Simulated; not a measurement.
# Cd2Zn4S8, r2SCAN: a self-consistent calculation at fixed positions

Program: an electronic-structure code (development build), plane waves with its own PAW datasets. The cell is a known structure type with other elements put in, at an estimated volume. It was generated, and needn't be a real material.

## Input

Lengths are in Å, energies in eV and positions fractional. Keys for the starting density, mixing and convergence are left out.

```yaml
crystal:
  lattice:
    - [0.0, 5.2619, 5.2619]
    - [5.2619, 0.0, 5.2619]
    - [5.2619, 5.2619, 0.0]
  atoms:
    - { symbol: Cd, position: [0.125, 0.125, 0.125] }
    - { symbol: Cd, position: [0.875, 0.875, 0.875] }
    - { symbol: Zn, position: [0.5, 0.5, 0.5] }
    - { symbol: Zn, position: [0.0, 0.5, 0.5] }
    - { symbol: Zn, position: [0.5, 0.5, 0.0] }
    - { symbol: Zn, position: [0.5, 0.0, 0.5] }
    - { symbol: S, position: [0.2591, 0.2591, 0.2591] }
    - { symbol: S, position: [0.2773, 0.7409, 0.7409] }
    - { symbol: S, position: [0.2591, 0.2591, 0.7227] }
    - { symbol: S, position: [0.7409, 0.2773, 0.7409] }
    - { symbol: S, position: [0.7227, 0.2591, 0.2591] }
    - { symbol: S, position: [0.7409, 0.7409, 0.7409] }
    - { symbol: S, position: [0.2591, 0.7227, 0.2591] }
    - { symbol: S, position: [0.7409, 0.7409, 0.2773] }
kpoints:
  mp_grid: { grid: [3, 3, 3], shift: [0.0, 0.0, 0.0] }
magnetization:
  spin_polarized: false
scf:
  occupations: { method: fermi_dirac, width: 0.0239 }
  lower_state_search: "off"
hamiltonian:
  pseudopotentials: { kind: paw }
  xc: r2scan
basis:
  ecutwfc: 500
```

## Result

- Free energy: -37090.6464 eV per cell, -2649.3319 eV per atom (its zero depends on the PAW datasets)
- Energy extrapolated to zero smearing: -37090.6332 eV per cell
- Valence electrons: 136
- k-points at the start of the run: 4
- Spin: not polarised

Electrons near each atom are the smooth valence density's integral over a sphere (radii in Å: Cd 1.40, Zn 1.40, S 1.32). The spheres may overlap, only waves up to 11 Å⁻¹ are summed, and the values aren't ionic charges.

| Atom | Electrons |
|---|---|
| Cd 1 | 18.85 |
| Cd 2 | 18.85 |
| Zn 3 | 11.19 |
| Zn 4 | 11.19 |
| Zn 5 | 11.19 |
| Zn 6 | 11.19 |
| S 7 | 5.28 |
| S 8 | 5.28 |
| S 9 | 5.28 |
| S 10 | 5.28 |
| S 11 | 5.28 |
| S 12 | 5.28 |
| S 13 | 5.28 |
| S 14 | 5.28 |

Long-wave Fourier components of the smooth valence density, as its integral over the cell times exp(-iG·r), in electrons:

| h k l | d, Å | Re | Im |
|---|---|---|---|
| 0 0 1 | 6.076 | 0.36 | 0.00 |
| 0 1 0 | 6.076 | 0.36 | 0.00 |
| 1 0 0 | 6.076 | 0.36 | 0.00 |
| 1 1 1 | 6.076 | -0.36 | 0.00 |
| 0 1 -1 | 3.721 | 30.6 | 0.00 |
| 1 0 -1 | 3.721 | 30.6 | 0.00 |
| 1 1 2 | 3.721 | -30.6 | 0.00 |
| 1 2 1 | 3.721 | -30.6 | 0.00 |
| 1 -1 0 | 3.721 | 30.6 | 0.00 |
| 2 1 1 | 3.721 | -30.6 | 0.00 |
| 0 1 2 | 3.173 | -36.3 | 0.00 |
| 0 2 1 | 3.173 | -36.3 | 0.00 |
| 1 0 2 | 3.173 | -36.3 | 0.00 |
| 1 2 2 | 3.173 | -36.3 | 0.00 |

This state isn't known to be the ground state.
